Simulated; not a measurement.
# InPrAg2, r2SCAN: a self-consistent calculation at fixed positions

Program: an electronic-structure code (development build), plane waves with its own PAW datasets. The cell is strained, with displaced atoms. It was generated, and needn't be a real material.

## Input

Lengths are in Å, energies in eV and positions fractional. Keys for the starting density, mixing and convergence are left out.

```yaml
crystal:
  lattice:
    - [0.028594, 3.540884, 3.491641]
    - [3.532611, 0.006211, 3.514023]
    - [3.522958, 3.553614, 0.015864]
  atoms:
    - { symbol: In, position: [0.000945, 0.991856, 0.013153] }
    - { symbol: Pr, position: [0.519648, 0.500062, 0.48887] }
    - { symbol: Ag, position: [0.246335, 0.249738, 0.243848] }
    - { symbol: Ag, position: [0.747841, 0.732883, 0.759263] }
kpoints:
  mp_grid: { grid: [5, 5, 5], shift: [0.0, 0.5, 0.0] }
magnetization:
  spin_polarized: false
scf:
  occupations: { method: fermi_dirac }
  lower_state_search: "off"
hamiltonian:
  pseudopotentials: { kind: paw }
  xc: r2scan
basis:
  ecutwfc: 500
```

## Result

- Free energy: -27768.4055 eV per cell, -6942.1014 eV per atom (its zero depends on the PAW datasets)
- Energy extrapolated to zero smearing: -27768.2278 eV per cell
- Valence electrons: 64
- k-points at the start of the run: 63
- Spin: not polarised

Electrons near each atom are the smooth valence density's integral over a sphere (radii in Å: In 1.40, Pr 1.40, Ag 1.40). The spheres may overlap, only waves up to 11 Å⁻¹ are summed, and the values aren't ionic charges.

| Atom | Electrons |
|---|---|
| In 1 | 11.49 |
| Pr 2 | 10.44 |
| Ag 3 | 18.16 |
| Ag 4 | 18.16 |

Long-wave Fourier components of the smooth valence density, as its integral over the cell times exp(-iG·r), in electrons:

| h k l | d, Å | Re | Im |
|---|---|---|---|
| 1 1 1 | 4.081 | 1.58 | 0.08 |
| 0 1 0 | 4.072 | -0.02 | 0.40 |
| 0 0 1 | 4.056 | 3.04 | -1.35 |
| 1 0 0 | 4.037 | 1.81 | 0.92 |
| 1 0 1 | 3.544 | -12.6 | -1.38 |
| 0 1 1 | 3.513 | -12.6 | -1.05 |
| 1 1 0 | 3.495 | -12.6 | -2.50 |
| 1 1 2 | 2.502 | 31.9 | 0.47 |
| 1 2 1 | 2.491 | 31.7 | 2.40 |
| 0 1 -1 | 2.491 | 31.6 | 1.93 |
| 1 -1 0 | 2.488 | 31.7 | -1.63 |
| 2 1 1 | 2.486 | 31.6 | 0.78 |
| 1 0 -1 | 2.464 | 31.3 | 0.32 |
| 2 1 2 | 2.137 | 3.22 | -0.27 |

A later search on this cell and these settings reached a state 1.2 meV per atom lower, so the state above isn't the ground state.
